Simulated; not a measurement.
# LuAs3, a composed functional: a self-consistent calculation at fixed positions

Program: an electronic-structure code (development build), plane waves with its own PAW datasets. The cell is a known structure type with other elements put in, at an estimated volume, with no exact symmetry. It was generated, and needn't be a real material.

## Input

Lengths are in Å, energies in eV and positions fractional. Keys for the starting density, mixing and convergence are left out.

```yaml
crystal:
  lattice:
    - [4.39677079, 0.00981086, -0.01381895]
    - [0.00981086, 4.37193916, -0.00595778]
    - [-0.01381895, -0.00595778, 4.38740281]
  atoms:
    - { symbol: Lu, position: [0.008441, 0.980366, 0.97241] }
    - { symbol: As, position: [0.00429, 0.491711, 0.497137] }
    - { symbol: As, position: [0.516651, 0.036732, 0.522508] }
    - { symbol: As, position: [0.502517, 0.50743, 0.98033] }
kpoints:
  mp_grid: { grid: [4, 4, 4], shift: [0.5, 0.0, 0.5] }
magnetization:
  spin_polarized: false
scf:
  occupations: { method: methfessel_paxton, width: 0.0124 }
  lower_state_search: "off"
hamiltonian:
  pseudopotentials: { kind: paw }
  xc: { exchange: { rpbe: 0.86, rpw86: 0.14 }, correlation: pbesol }
basis:
  ecutwfc: 420
```

## Result

- Free energy: -29383.5551 eV per cell, -7345.8888 eV per atom (its zero depends on the PAW datasets)
- Energy extrapolated to zero smearing: -29383.5551 eV per cell
- Valence electrons: 70
- k-points at the start of the run: 32
- Spin: not polarised

Electrons near each atom are the smooth valence density's integral over a sphere (radii in Å: Lu 1.40, As 1.40). The spheres may overlap, only waves up to 11 Å⁻¹ are summed, and the values aren't ionic charges.

| Atom | Electrons |
|---|---|
| Lu 1 | 22.81 |
| As 2 | 13.91 |
| As 3 | 13.93 |
| As 4 | 13.91 |

Long-wave Fourier components of the smooth valence density, as its integral over the cell times exp(-iG·r), in electrons:

| h k l | d, Å | Re | Im |
|---|---|---|---|
| 1 0 0 | 4.397 | 8.23 | 0.06 |
| 0 0 1 | 4.387 | 7.91 | 6.55 |
| 0 1 0 | 4.372 | 7.76 | -0.30 |
| 1 0 -1 | 3.115 | 6.83 | -1.69 |
| 1 1 0 | 3.107 | 7.66 | 3.73 |
| 0 1 -1 | 3.101 | 7.32 | 2.10 |
| 1 0 1 | 3.096 | 6.76 | -1.37 |
| 1 -1 0 | 3.093 | 6.97 | -3.23 |
| 0 1 1 | 3.093 | 7.06 | 8.80 |
| 1 1 -1 | 2.543 | 41.7 | -4.88 |
| 1 -1 -1 | 2.531 | 40.6 | -4.61 |
| 1 1 1 | 2.528 | 40.4 | 0.58 |
| 1 -1 1 | 2.525 | 41.7 | 0.63 |
| 2 0 0 | 2.198 | 36.9 | -3.74 |

This state isn't known to be the ground state.
